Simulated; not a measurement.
# Cu4S8, a composed functional: a self-consistent calculation at fixed positions

Program: an electronic-structure code (development build), plane waves with its own PAW datasets. The cell matches entry 2101637 of the Crystallography Open Database, at 0.966 times its volume per atom.

## Input

Lengths are in Å, energies in eV and positions fractional. Keys for the starting density, mixing and convergence are left out.

```yaml
crystal:
  lattice:
    - [5.63801803, 0.0, 0.0]
    - [0.0, 5.63702959, 0.0]
    - [0.00098843, 0.0, 5.63801803]
  atoms:
    - { symbol: Cu, position: [0.7475, 0.1, 0.4975] }
    - { symbol: Cu, position: [0.2525, 0.6, 0.5025] }
    - { symbol: Cu, position: [0.2483, 0.103, 0.0019] }
    - { symbol: Cu, position: [0.7517, 0.603, 0.9981] }
    - { symbol: S, position: [0.853, 0.998, 0.106] }
    - { symbol: S, position: [0.147, 0.498, 0.894] }
    - { symbol: S, position: [0.137, 0.993, 0.606] }
    - { symbol: S, position: [0.863, 0.493, 0.394] }
    - { symbol: S, position: [0.644, 0.208, 0.896] }
    - { symbol: S, position: [0.356, 0.708, 0.104] }
    - { symbol: S, position: [0.3471, 0.204, 0.397] }
    - { symbol: S, position: [0.6529, 0.704, 0.603] }
kpoints:
  mp_grid: { grid: [3, 3, 3], shift: [0.5, 0.5, 0.5] }
magnetization:
  spin_polarized: false
scf:
  occupations: { method: fermi_dirac }
  lower_state_search: "off"
hamiltonian:
  pseudopotentials: { kind: paw }
  xc: { exchange: { pbe: 0.75, slater: 0.25 }, correlation: vwn5 }
basis:
  ecutwfc: 420
```

## Result

- Free energy: -33780.8630 eV per cell, -2815.0719 eV per atom (its zero depends on the PAW datasets)
- Energy extrapolated to zero smearing: -33780.7812 eV per cell
- Valence electrons: 124
- k-points at the start of the run: 10
- Spin: not polarised

Electrons near each atom are the smooth valence density's integral over a sphere (radii in Å: Cu 1.40, S 1.32). The spheres may overlap, only waves up to 11 Å⁻¹ are summed, and the values aren't ionic charges.

| Atom | Electrons |
|---|---|
| Cu 1 | 18.78 |
| Cu 2 | 18.78 |
| Cu 3 | 18.77 |
| Cu 4 | 18.77 |
| S 5 | 5.57 |
| S 6 | 5.57 |
| S 7 | 5.57 |
| S 8 | 5.57 |
| S 9 | 5.56 |
| S 10 | 5.56 |
| S 11 | 5.56 |
| S 12 | 5.56 |

Long-wave Fourier components of the smooth valence density, as the integral over the cell of the density times exp(-iG·r), in electrons:

| h k l | d, Å | Re | Im |
|---|---|---|---|
| 0 0 1 | 5.638 | -0.03 | 0.00 |
| 1 0 0 | 5.638 | 0.42 | 0.00 |
| 1 0 1 | 3.987 | 0.36 | 0.00 |
| 1 0 -1 | 3.986 | 0.28 | 0.00 |
| 0 1 1 | 3.986 | -0.61 | -0.82 |
| 0 1 -1 | 3.986 | 0.61 | 0.82 |
| 1 1 0 | 3.986 | -0.52 | 0.45 |
| 1 -1 0 | 3.986 | 0.52 | 0.45 |
| 1 1 1 | 3.255 | -29.2 | -39.1 |
| 1 -1 1 | 3.255 | 29.2 | -39.1 |
| 1 1 -1 | 3.255 | -28.7 | -39.4 |
| 1 -1 -1 | 3.255 | 28.7 | -39.4 |
| 0 0 2 | 2.819 | 61.3 | 0.00 |
| 2 0 0 | 2.819 | -61.3 | 0.00 |

This state isn't known to be the ground state.
